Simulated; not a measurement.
# K2Zn2Sb2, PBE: a self-consistent calculation at fixed positions

Program: an electronic-structure code (development build), plane waves with its own PAW datasets. The cell is strained, with displaced atoms. It was generated, and needn't be a real material.

## Input

Lengths are in Å, energies in eV and positions fractional. Keys for the starting density, mixing and convergence are left out.

```yaml
crystal:
  lattice:
    - [4.576309, -0.02249, -0.133889]
    - [-2.307632, 3.999681, 0.214014]
    - [-0.309656, 0.392758, 10.499011]
  atoms:
    - { symbol: K, position: [0.988477, 0.002132, 0.000168] }
    - { symbol: K, position: [0.008575, 0.010112, 0.495061] }
    - { symbol: Zn, position: [0.334299, 0.650598, 0.749422] }
    - { symbol: Zn, position: [0.645418, 0.310894, 0.244131] }
    - { symbol: Sb, position: [0.326258, 0.653679, 0.249679] }
    - { symbol: Sb, position: [0.679079, 0.32306, 0.75478] }
kpoints:
  mp_grid: { grid: [5, 5, 2], shift: [0.0, 0.5, 0.5] }
magnetization:
  spin_polarized: false
scf:
  occupations: { method: fermi_dirac }
  lower_state_search: "off"
hamiltonian:
  pseudopotentials: { kind: paw }
  xc: pbe
basis:
  ecutwfc: 420
```

## Result

- Free energy: -22684.9979 eV per cell, -3780.8330 eV per atom (its zero depends on the PAW datasets)
- Energy extrapolated to zero smearing: -22684.9977 eV per cell
- Valence electrons: 72
- k-points at the start of the run: 25
- Spin: not polarised

Electrons near each atom are the smooth valence density's integral over a sphere (radii in Å: K 1.40, Zn 1.40, Sb 1.40). The spheres may overlap, only waves up to 11 Å⁻¹ are summed, and the values aren't ionic charges.

| Atom | Electrons |
|---|---|
| K 1 | 7.84 |
| K 2 | 7.84 |
| Zn 3 | 11.18 |
| Zn 4 | 11.18 |
| Sb 5 | 13.20 |
| Sb 6 | 13.20 |

Long-wave Fourier components of the smooth valence density, as the integral over the cell of the density times exp(-iG·r), in electrons:

| h k l | d, Å | Re | Im |
|---|---|---|---|
| 0 0 1 | 10.464 | 0.85 | -0.26 |
| 0 0 2 | 5.232 | -31.5 | 0.27 |
| 0 1 0 | 3.980 | -7.86 | -2.40 |
| 1 -1 0 | 3.975 | -8.22 | 2.17 |
| 1 0 0 | 3.952 | -8.04 | -0.40 |
| 1 -1 -1 | 3.829 | -1.48 | 0.73 |
| 0 1 1 | 3.815 | 1.68 | -1.16 |
| 1 0 -1 | 3.714 | 2.98 | 0.21 |
| 1 0 1 | 3.681 | -3.60 | 2.41 |
| 0 1 -1 | 3.632 | -1.86 | 0.53 |
| 1 -1 1 | 3.612 | 0.38 | -0.90 |
| 0 0 3 | 3.488 | -1.83 | -0.56 |
| 1 -1 -2 | 3.307 | 29.4 | -1.26 |
| 0 1 2 | 3.287 | 29.0 | 1.65 |

This state isn't known to be the ground state.
